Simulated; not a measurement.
# PbMnRh2, a composed functional: a self-consistent calculation at fixed positions

Program: an electronic-structure code (development build), plane waves with its own PAW datasets. The cell is strained, with displaced atoms. It was generated, and needn't be a real material.

## Input

Lengths are in Å, energies in eV and positions fractional. Keys for the starting density, mixing and convergence are left out.

```yaml
crystal:
  lattice:
    - [-0.13066, 3.126129, 3.135643]
    - [3.075707, -0.002837, 3.00782]
    - [3.075603, 2.998201, -0.002732]
  atoms:
    - { symbol: Pb, position: [0.487619, 0.581407, 0.50932] }
    - { symbol: Mn, position: [0.984236, 0.979695, 0.005787] }
    - { symbol: Rh, position: [0.258822, 0.330034, 0.158841] }
    - { symbol: Rh, position: [0.786059, 0.711774, 0.775924] }
kpoints:
  mp_grid: { grid: [3, 3, 3], shift: [0, 0, 0] }
magnetization:
  spin_polarized: false
scf:
  occupations: { method: fermi_dirac }
hamiltonian:
  pseudopotentials: { kind: paw }
  xc:
    exchange: pbe
    correlation: pbe
    exx: { coeff: 0.178, omega: 0.115 }
basis:
  ecutwfc: 420
```

## Result

The hybrid ran on the mesh above. Its free energy and density were then corrected to a 5×5×5 mesh, by adding the change that a PBE run showed between the two meshes.

- Free energy: -28611.4012 eV per cell, -7152.8503 eV per atom (its zero depends on the PAW datasets)
- Valence electrons: 63
- k-points at the start of the run: 14
- Spin: not polarised

Electrons near each atom are the smooth valence density's integral over a sphere (radii in Å: Pb 1.40, Mn 1.40, Rh 1.40). The spheres may overlap, only waves up to 11 Å⁻¹ are summed, and the values aren't ionic charges.

| Atom | Electrons |
|---|---|
| Pb 1 | 12.64 |
| Mn 2 | 14.75 |
| Rh 3 | 16.76 |
| Rh 4 | 16.64 |

Long-wave Fourier components of the smooth valence density, as its integral over the cell times exp(-iG·r), in electrons:

| h k l | d, Å | Re | Im |
|---|---|---|---|
| 1 0 0 | 3.719 | 4.68 | 0.16 |
| 0 1 0 | 3.519 | -5.06 | 6.84 |
| 0 0 1 | 3.519 | 11.3 | 1.87 |
| 1 1 1 | 3.518 | 1.52 | 6.38 |
| 0 1 1 | 3.137 | -4.99 | -4.93 |
| 1 1 0 | 3.069 | -3.00 | 4.87 |
| 1 0 1 | 3.060 | -1.43 | -0.47 |
| 1 0 -1 | 2.240 | 27.5 | -3.30 |
| 1 -1 0 | 2.236 | 26.7 | 2.49 |
| 2 1 1 | 2.211 | 27.4 | -2.82 |
| 1 2 1 | 2.151 | 24.1 | -4.37 |
| 1 1 2 | 2.147 | 25.2 | 0.57 |
| 0 1 -1 | 2.125 | 22.2 | -4.32 |
| 1 -1 -1 | 1.935 | 2.94 | -2.17 |

This state isn't known to be the ground state.
